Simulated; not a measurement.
# H2Ca, r2SCAN: a self-consistent calculation at fixed positions

Program: an electronic-structure code (development build), plane waves with its own PAW datasets. The cell is a known structure type with other elements put in, then strained and with its atoms displaced. It was generated, and needn't be a real material.

## Input

Lengths are in Å, energies in eV and positions fractional. Keys for the starting density, mixing and convergence are left out.

```yaml
crystal:
  lattice:
    - [0.042967, 2.759093, 2.797194]
    - [2.594434, 0.070618, 2.769543]
    - [2.606307, 2.743314, 0.058746]
  atoms:
    - { symbol: H, position: [0.278174, 0.268985, 0.250053] }
    - { symbol: H, position: [0.675057, 0.786864, 0.794483] }
    - { symbol: Ca, position: [0.998524, 0.009031, 0.958239] }
kpoints:
  mp_grid: { grid: [6, 6, 6], shift: [0.5, 0.0, 0.0] }
magnetization:
  spin_polarized: false
scf:
  occupations: { method: fermi_dirac, width: 0.0638 }
  lower_state_search: "off"
hamiltonian:
  pseudopotentials: { kind: paw }
  xc: r2scan
basis:
  ecutwfc: 500
```

## Result

- Free energy: -1855.2934 eV per cell, -618.4311 eV per atom (its zero depends on the PAW datasets)
- Energy extrapolated to zero smearing: -1855.2934 eV per cell
- Valence electrons: 12
- k-points at the start of the run: 108
- Spin: not polarised

Electrons near each atom are the smooth valence density's integral over a sphere (radii in Å: H 0.66, Ca 1.40). The spheres may overlap, only waves up to 11 Å⁻¹ are summed, and the values aren't ionic charges.

| Atom | Electrons |
|---|---|
| H 1 | 0.69 |
| H 2 | 0.68 |
| Ca 3 | 8.47 |

Long-wave Fourier components of the smooth valence density, as the integral over the cell of the density times exp(-iG·r), in electrons:

| h k l | d, Å | Re | Im |
|---|---|---|---|
| 1 1 1 | 3.159 | 6.00 | 1.20 |
| 1 0 0 | 3.091 | 5.25 | -0.02 |
| 0 0 1 | 3.072 | 5.81 | 1.44 |
| 0 1 0 | 3.053 | 5.81 | -0.35 |
| 1 1 0 | 2.753 | 3.66 | -0.20 |
| 1 0 1 | 2.714 | 3.41 | 1.38 |
| 0 1 1 | 2.578 | 3.42 | 1.47 |
| 2 1 1 | 1.964 | 4.32 | 0.77 |
| 0 1 -1 | 1.903 | 4.09 | -1.08 |
| 1 2 1 | 1.892 | 4.13 | 0.22 |
| 1 1 2 | 1.889 | 3.81 | 1.25 |
| 1 0 -1 | 1.871 | 3.92 | -0.58 |
| 1 -1 0 | 1.851 | 3.95 | 0.47 |
| 2 2 1 | 1.671 | 2.30 | 0.48 |

This state isn't known to be the ground state.
